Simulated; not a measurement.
# Cr2Sm2O8, PBE: a self-consistent calculation at fixed positions

Program: an electronic-structure code (development build), plane waves with its own PAW datasets. The cell matches entry 1521241 of the Crystallography Open Database, at 1.014 times its volume per atom.

## Input

Lengths are in Å, energies in eV and positions fractional. Keys for the starting density, mixing and convergence are left out.

```yaml
crystal:
  lattice:
    - [-3.639197, 3.639197, 3.188568]
    - [3.639197, -3.639197, 3.188568]
    - [3.639197, 3.639197, -3.188568]
  atoms:
    - { symbol: Cr, position: [0.625, 0.375, 0.25] }
    - { symbol: Cr, position: [0.375, 0.625, 0.75] }
    - { symbol: Sm, position: [0.875, 0.125, 0.75] }
    - { symbol: Sm, position: [0.125, 0.875, 0.25] }
    - { symbol: O, position: [0.637, 0.208, 0.429] }
    - { symbol: O, position: [0.208, 0.279, 0.571] }
    - { symbol: O, position: [0.279, 0.208, 0.071] }
    - { symbol: O, position: [0.208, 0.637, 0.929] }
    - { symbol: O, position: [0.363, 0.792, 0.571] }
    - { symbol: O, position: [0.792, 0.363, 0.071] }
    - { symbol: O, position: [0.721, 0.792, 0.929] }
    - { symbol: O, position: [0.792, 0.721, 0.429] }
kpoints:
  mp_grid: { grid: [4, 4, 4], shift: [0.0, 0.0, 0.0] }
magnetization:
  spin_polarized: false
scf:
  occupations: { method: fermi_dirac }
  lower_state_search: "off"
hamiltonian:
  pseudopotentials: { kind: paw }
  xc: pbe
basis:
  ecutwfc: 420
```

## Result

- Free energy: -27786.1187 eV per cell, -2315.5099 eV per atom (its zero depends on the PAW datasets)
- Energy extrapolated to zero smearing: -27785.3411 eV per cell
- Valence electrons: 108
- k-points at the start of the run: 13
- Spin: not polarised

Electrons near each atom are the smooth valence density's integral over a sphere (radii in Å: Cr 1.40, Sm 1.40, O 0.95). The spheres may overlap, only waves up to 11 Å⁻¹ are summed, and the values aren't ionic charges.

| Atom | Electrons |
|---|---|
| Cr 1 | 16.34 |
| Cr 2 | 16.34 |
| Sm 3 | 13.67 |
| Sm 4 | 13.67 |
| O 5 | 5.71 |
| O 6 | 5.71 |
| O 7 | 5.71 |
| O 8 | 5.71 |
| O 9 | 5.71 |
| O 10 | 5.71 |
| O 11 | 5.71 |
| O 12 | 5.71 |

Long-wave Fourier components of the smooth valence density, as its integral over the cell times exp(-iG·r), in electrons:

| h k l | d, Å | Re | Im |
|---|---|---|---|
| 0 1 0 | 4.796 | -2.64 | 0.00 |
| 0 1 -1 | 4.796 | 2.64 | 0.00 |
| 1 0 0 | 4.796 | -2.64 | 0.00 |
| 1 0 -1 | 4.796 | -2.64 | 0.00 |
| 1 -1 -1 | 3.639 | 48.1 | 0.00 |
| 1 -1 1 | 3.639 | -48.1 | 0.00 |
| 0 1 1 | 2.899 | -11.0 | 0.00 |
| 1 -2 0 | 2.899 | 11.0 | 0.00 |
| 1 -2 1 | 2.899 | 11.0 | 0.00 |
| 2 -1 0 | 2.899 | 11.0 | 0.00 |
| 2 -1 -1 | 2.899 | -11.0 | 0.00 |
| 0 1 -2 | 2.899 | 11.0 | 0.00 |
| 1 0 1 | 2.899 | 11.0 | 0.00 |
| 1 0 -2 | 2.899 | 11.0 | 0.00 |

This state isn't known to be the ground state.
